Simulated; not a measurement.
# S4Rb2Fe2, PBE: a self-consistent calculation at fixed positions

Program: an electronic-structure code (development build), plane waves with its own PAW datasets. The cell is a known structure type with other elements put in, at an estimated volume. It was generated, and needn't be a real material.

## Input

Lengths are in Å, energies in eV and positions fractional. Keys for the starting density, mixing and convergence are left out.

```yaml
crystal:
  lattice:
    - [0.0, 0.0, 5.989985]
    - [6.932853, 0.0, 0.0]
    - [3.466426, 6.006624, -2.994992]
  atoms:
    - { symbol: S, position: [0.865, 0.085, 0.23] }
    - { symbol: S, position: [0.635, 0.915, 0.77] }
    - { symbol: S, position: [0.135, 0.315, 0.77] }
    - { symbol: S, position: [0.365, 0.685, 0.23] }
    - { symbol: Rb, position: [0.28, 0.72, 0.56] }
    - { symbol: Rb, position: [0.72, 0.28, 0.44] }
    - { symbol: Fe, position: [0.0, 0.0, 0.0] }
    - { symbol: Fe, position: [0.5, 0.0, 0.0] }
kpoints:
  mp_grid: { grid: [4, 3, 3], shift: [0.5, 0.0, 0.0] }
magnetization:
  spin_polarized: false
scf:
  occupations: { method: fermi_dirac }
  lower_state_search: "off"
hamiltonian:
  pseudopotentials: { kind: paw }
  xc: pbe
basis:
  ecutwfc: 420
```

## Result

- Free energy: -19104.0182 eV per cell, -2388.0023 eV per atom (its zero depends on the PAW datasets)
- Energy extrapolated to zero smearing: -19103.7944 eV per cell
- Valence electrons: 74
- k-points at the start of the run: 12
- Spin: not polarised

Electrons near each atom are the smooth valence density's integral over a sphere (radii in Å: S 1.32, Rb 1.40, Fe 1.40). The spheres may overlap, only waves up to 11 Å⁻¹ are summed, and the values aren't ionic charges.

| Atom | Electrons |
|---|---|
| S 1 | 5.21 |
| S 2 | 5.21 |
| S 3 | 5.21 |
| S 4 | 5.21 |
| Rb 5 | 7.58 |
| Rb 6 | 7.58 |
| Fe 7 | 15.26 |
| Fe 8 | 15.22 |

Long-wave Fourier components of the smooth valence density, as its integral over the cell times exp(-iG·r), in electrons:

| h k l | d, Å | Re | Im |
|---|---|---|---|
| 0 0 1 | 6.007 | 18.3 | 0.00 |
| 0 1 0 | 6.005 | 30.8 | 0.00 |
| 0 1 1 | 6.005 | 30.8 | 0.00 |
| 1 0 0 | 5.361 | -2.50 | 0.00 |
| 1 0 -1 | 5.361 | -2.50 | 0.00 |
| 1 1 0 | 4.532 | 12.2 | 0.00 |
| 1 -1 -1 | 4.532 | 12.2 | 0.00 |
| 1 1 -1 | 3.618 | -9.57 | 13.0 |
| 1 1 1 | 3.618 | -9.57 | -13.0 |
| 1 -1 0 | 3.618 | -9.57 | 13.0 |
| 1 -1 -2 | 3.618 | -9.57 | -13.0 |
| 0 1 2 | 3.468 | 27.2 | 0.00 |
| 0 1 -1 | 3.468 | 27.2 | 0.00 |
| 0 2 1 | 3.466 | 23.9 | 0.00 |

This state isn't known to be the ground state.
